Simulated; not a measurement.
# Fe2C2O6, PBE: a self-consistent calculation at fixed positions

Program: an electronic-structure code (development build), plane waves with its own PAW datasets. The cell is strained, with displaced atoms. It was generated, and needn't be a real material.

## Input

Lengths are in Å, energies in eV and positions fractional. Keys for the starting density, mixing and convergence are left out.

```yaml
crystal:
  lattice:
    - [4.718993, -0.001207, 0.087736]
    - [-2.360542, 4.16272, -0.073218]
    - [-2.263976, 1.350943, 5.323308]
  atoms:
    - { symbol: Fe, position: [0.020106, 0.006705, 0.000352] }
    - { symbol: Fe, position: [0.503178, 0.493916, 0.487129] }
    - { symbol: C, position: [0.261169, 0.749046, 0.756905] }
    - { symbol: C, position: [0.750226, 0.257356, 0.250454] }
    - { symbol: O, position: [0.530077, 0.761743, 0.744956] }
    - { symbol: O, position: [0.23504, 0.023288, 0.748823] }
    - { symbol: O, position: [0.983098, 0.483426, 0.747854] }
    - { symbol: O, position: [0.477672, 0.260177, 0.254208] }
    - { symbol: O, position: [0.738381, 0.972047, 0.238582] }
    - { symbol: O, position: [0.045268, 0.531935, 0.252676] }
  symmetry: { detect: false, time_reversal: true }
kpoints:
  mp_grid: { grid: [5, 5, 4], shift: [0.0, 0.0, 0.0] }
magnetization:
  spin_polarized: true
scf:
  occupations: { method: fermi_dirac }
  lower_state_search: "off"
hamiltonian:
  pseudopotentials: { kind: paw }
  xc: pbe
basis:
  ecutwfc: 420
```

## Result

- Free energy: -12863.9107 eV per cell, -1286.3911 eV per atom (its zero depends on the PAW datasets)
- Energy extrapolated to zero smearing: -12863.8234 eV per cell
- Valence electrons: 76
- k-points at the start of the run: 51
- Spin: collinear
- Total spin moment of the cell: about 0.0 μB

Electrons near each atom are the smooth valence density's integral over a sphere (radii in Å: Fe 1.40, C 1.06, O 0.95). The spheres may overlap, only waves up to 11 Å⁻¹ are summed, and the values aren't ionic charges. The spin moments are the program's own, from other spheres that don't overlap.

| Atom | Electrons | Spin moment, μB |
|---|---|---|
| Fe 1 | 15.13 | -3.32 |
| Fe 2 | 15.17 | 3.29 |
| C 3 | 5.71 | 0.00 |
| C 4 | 5.33 | 0.00 |
| O 5 | 5.96 | 0.00 |
| O 6 | 5.87 | -0.01 |
| O 7 | 5.92 | 0.00 |
| O 8 | 5.95 | 0.01 |
| O 9 | 5.84 | 0.00 |
| O 10 | 5.83 | 0.01 |

Long-wave Fourier components of the smooth valence density, as its integral over the cell times exp(-iG·r), in electrons:

| h k l | d, Å | Re | Im |
|---|---|---|---|
| 0 0 1 | 5.374 | 0.04 | -1.10 |
| 0 1 0 | 4.043 | -0.10 | -0.38 |
| 1 0 0 | 4.000 | -0.24 | -2.00 |
| 1 -1 -1 | 3.941 | 0.03 | 0.86 |
| 1 -1 0 | 3.716 | 13.3 | -1.09 |
| 0 1 1 | 3.677 | 13.7 | 1.81 |
| 1 0 -1 | 3.621 | 13.6 | -3.34 |
| 0 1 -1 | 2.916 | 32.4 | -1.44 |
| 1 0 1 | 2.912 | 31.6 | 0.30 |
| 1 -1 -2 | 2.822 | 30.0 | -3.54 |
| 0 0 2 | 2.687 | -7.07 | 1.19 |
| 1 -1 1 | 2.584 | 0.06 | -0.68 |
| 0 1 2 | 2.532 | 0.64 | -3.69 |
| 1 0 -2 | 2.505 | -0.48 | 1.04 |

This state isn't known to be the ground state.
